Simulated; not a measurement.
# Pd2Ga4Tm2, PBE +U: a self-consistent calculation at fixed positions

Program: an electronic-structure code (development build), plane waves with its own PAW datasets. The cell matches entry 1523730 of the Crystallography Open Database, at 1.037 times its volume per atom.

## Input

Lengths are in Å, energies in eV and positions fractional. Keys for the starting density, mixing and convergence are left out.

```yaml
crystal:
  lattice:
    - [2.2034153, 5.05004164, 0.0]
    - [2.2034153, -5.05004164, 0.0]
    - [0.0, 0.0, -6.65376766]
  atoms:
    - { symbol: Pd, position: [0.8001, 0.1999, 0.75], spin: 1.0 }
    - { symbol: Pd, position: [0.1999, 0.8001, 0.25], spin: -1.0 }
    - { symbol: Ga, position: [0.3695, 0.6305, 0.94], spin: 0.0 }
    - { symbol: Ga, position: [0.6305, 0.3695, 0.44], spin: 0.0 }
    - { symbol: Ga, position: [0.6305, 0.3695, 0.06], spin: 0.0 }
    - { symbol: Ga, position: [0.3695, 0.6305, 0.56], spin: 0.0 }
    - { symbol: Tm, position: [0.0888, 0.9112, 0.75], spin: 2.0 }
    - { symbol: Tm, position: [0.9112, 0.0888, 0.25], spin: -2.0 }
kpoints:
  mp_grid: { grid: [5, 5, 3], shift: [0.5, 0.5, 0.0] }
magnetization:
  spin_polarized: true
scf:
  occupations: { method: fermi_dirac }
hamiltonian:
  pseudopotentials: { kind: paw }
  xc: pbe
  hubbard:
    projectors: all-electron-ortho-atomic
    sites:
      - { species: Pd, l: d, u_eff: 3.04 }
      - { species: Tm, l: f, u_eff: 2.82 }
basis:
  ecutwfc: 420
```

## Result

- Free energy: -54903.8984 eV per cell, -6862.9873 eV per atom (its zero depends on the PAW datasets)
- Energy extrapolated to zero smearing: -54903.7844 eV per cell
- Valence electrons: 134
- k-points at the start of the run: 38 (the crystal's symmetry wasn't imposed)
- Spin: collinear
- Total spin moment of the cell: about 0.0 μB

Electrons near each atom are the smooth valence density's integral over a sphere (radii in Å: Pd 1.40, Ga 1.40, Tm 1.40). The spheres may overlap, only waves up to 11 Å⁻¹ are summed, and the values aren't ionic charges. The spin moments are the program's own, from other spheres that don't overlap.

| Atom | Electrons | Spin moment, μB |
|---|---|---|
| Pd 1 | 17.52 | 0.00 |
| Pd 2 | 17.52 | 0.00 |
| Ga 3 | 12.14 | 0.00 |
| Ga 4 | 12.14 | 0.00 |
| Ga 5 | 12.14 | 0.00 |
| Ga 6 | 12.14 | 0.00 |
| Tm 7 | 20.86 | 1.38 |
| Tm 8 | 20.86 | -1.38 |

Long-wave Fourier components of the smooth valence density, as its integral over the cell times exp(-iG·r), in electrons:

| h k l | d, Å | Re | Im |
|---|---|---|---|
| 1 -1 0 | 5.050 | -10.7 | 0.00 |
| 0 1 0 | 4.039 | 11.0 | 0.00 |
| 1 0 0 | 4.039 | 11.0 | 0.00 |
| 1 -1 1 | 4.023 | 0.74 | 0.00 |
| 1 -1 -1 | 4.023 | -0.74 | 0.00 |
| 0 1 1 | 3.453 | -3.83 | 0.00 |
| 0 1 -1 | 3.453 | 3.83 | 0.00 |
| 1 0 1 | 3.453 | 3.83 | 0.00 |
| 1 0 -1 | 3.453 | -3.83 | 0.00 |
| 0 0 2 | 3.327 | -30.6 | 0.00 |
| 1 -1 2 | 2.778 | 2.76 | 0.00 |
| 1 -1 -2 | 2.778 | 2.76 | 0.00 |
| 1 -2 0 | 2.675 | 6.18 | 0.00 |
| 2 -1 0 | 2.675 | 6.18 | 0.00 |

This state isn't known to be the ground state. An open f shell has many self-consistent states, and a run often ends in a higher one.
